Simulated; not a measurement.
# BrCrC7H4, PBE: a self-consistent calculation at fixed positions

Program: an electronic-structure code (development build), plane waves with its own PAW datasets. The cell is disordered. It was generated, and needn't be a real material.

## Input

Lengths are in Å, energies in eV and positions fractional. Keys for the starting density, mixing and convergence are left out.

```yaml
crystal:
  lattice:
    - [4.904169, -0.109791, 1.597746]
    - [0.473694, 6.324541, 0.14292]
    - [-3.540322, 0.183143, 5.016643]
  atoms:
    - { symbol: Br, position: [0.288688, 0.681563, 0.743473] }
    - { symbol: Cr, position: [0.610171, 0.108372, 0.977088] }
    - { symbol: C, position: [0.949217, 0.424953, 0.419429] }
    - { symbol: C, position: [0.042538, 0.29969, 0.820376] }
    - { symbol: C, position: [0.191002, 0.175393, 0.221334] }
    - { symbol: H, position: [0.763922, 0.821648, 0.304474] }
    - { symbol: H, position: [0.560437, 0.473208, 0.192619] }
    - { symbol: C, position: [0.518126, 0.368194, 0.515246] }
    - { symbol: C, position: [0.534596, 0.951672, 0.505092] }
    - { symbol: H, position: [0.878744, 0.794553, 0.851064] }
    - { symbol: H, position: [0.756769, 0.550689, 0.788357] }
    - { symbol: C, position: [0.992992, 0.045291, 0.511615] }
    - { symbol: C, position: [0.150958, 0.564161, 0.137051] }
kpoints:
  mp_grid: { grid: [4, 3, 3], shift: [0.0, 0.0, 0.0] }
magnetization:
  spin_polarized: false
scf:
  occupations: { method: fermi_dirac }
  lower_state_search: "off"
hamiltonian:
  pseudopotentials: { kind: paw }
  xc: pbe
basis:
  ecutwfc: 420
```

## Result

- Free energy: -7933.8182 eV per cell, -610.2937 eV per atom (its zero depends on the PAW datasets)
- Energy extrapolated to zero smearing: -7933.5833 eV per cell
- Valence electrons: 53
- k-points at the start of the run: 19
- Spin: not polarised

Electrons near each atom are the smooth valence density's integral over a sphere (radii in Å: Br 1.40, Cr 1.40, C 1.06, H 0.66). The spheres may overlap, only waves up to 11 Å⁻¹ are summed, and the values aren't ionic charges.

| Atom | Electrons |
|---|---|
| Br 1 | 5.82 |
| Cr 2 | 12.41 |
| C 3 | 2.93 |
| C 4 | 2.95 |
| C 5 | 2.96 |
| H 6 | 0.44 |
| H 7 | 0.45 |
| C 8 | 2.90 |
| C 9 | 2.91 |
| H 10 | 0.46 |
| H 11 | 0.42 |
| C 12 | 2.91 |
| C 13 | 2.88 |

Long-wave Fourier components of the smooth valence density, as its integral over the cell times exp(-iG·r), in electrons:

| h k l | d, Å | Re | Im |
|---|---|---|---|
| 0 1 0 | 6.332 | 4.77 | -9.93 |
| 0 0 1 | 5.867 | 3.78 | 3.36 |
| 1 0 0 | 4.919 | -4.19 | 0.92 |
| 1 0 -1 | 4.479 | -5.15 | 5.84 |
| 0 1 1 | 4.354 | 2.01 | -4.00 |
| 0 1 -1 | 4.255 | 7.77 | -5.04 |
| 1 1 0 | 4.005 | -2.44 | 8.70 |
| 1 -1 0 | 3.775 | -12.0 | 5.65 |
| 1 1 -1 | 3.724 | -2.66 | 6.29 |
| 1 -1 -1 | 3.593 | -7.19 | 5.35 |
| 1 0 1 | 3.317 | -5.62 | 1.20 |
| 0 2 0 | 3.166 | 3.31 | -9.00 |
| 1 1 1 | 3.006 | -3.83 | 13.5 |
| 0 0 2 | 2.933 | 8.12 | 2.96 |

This state isn't known to be the ground state.
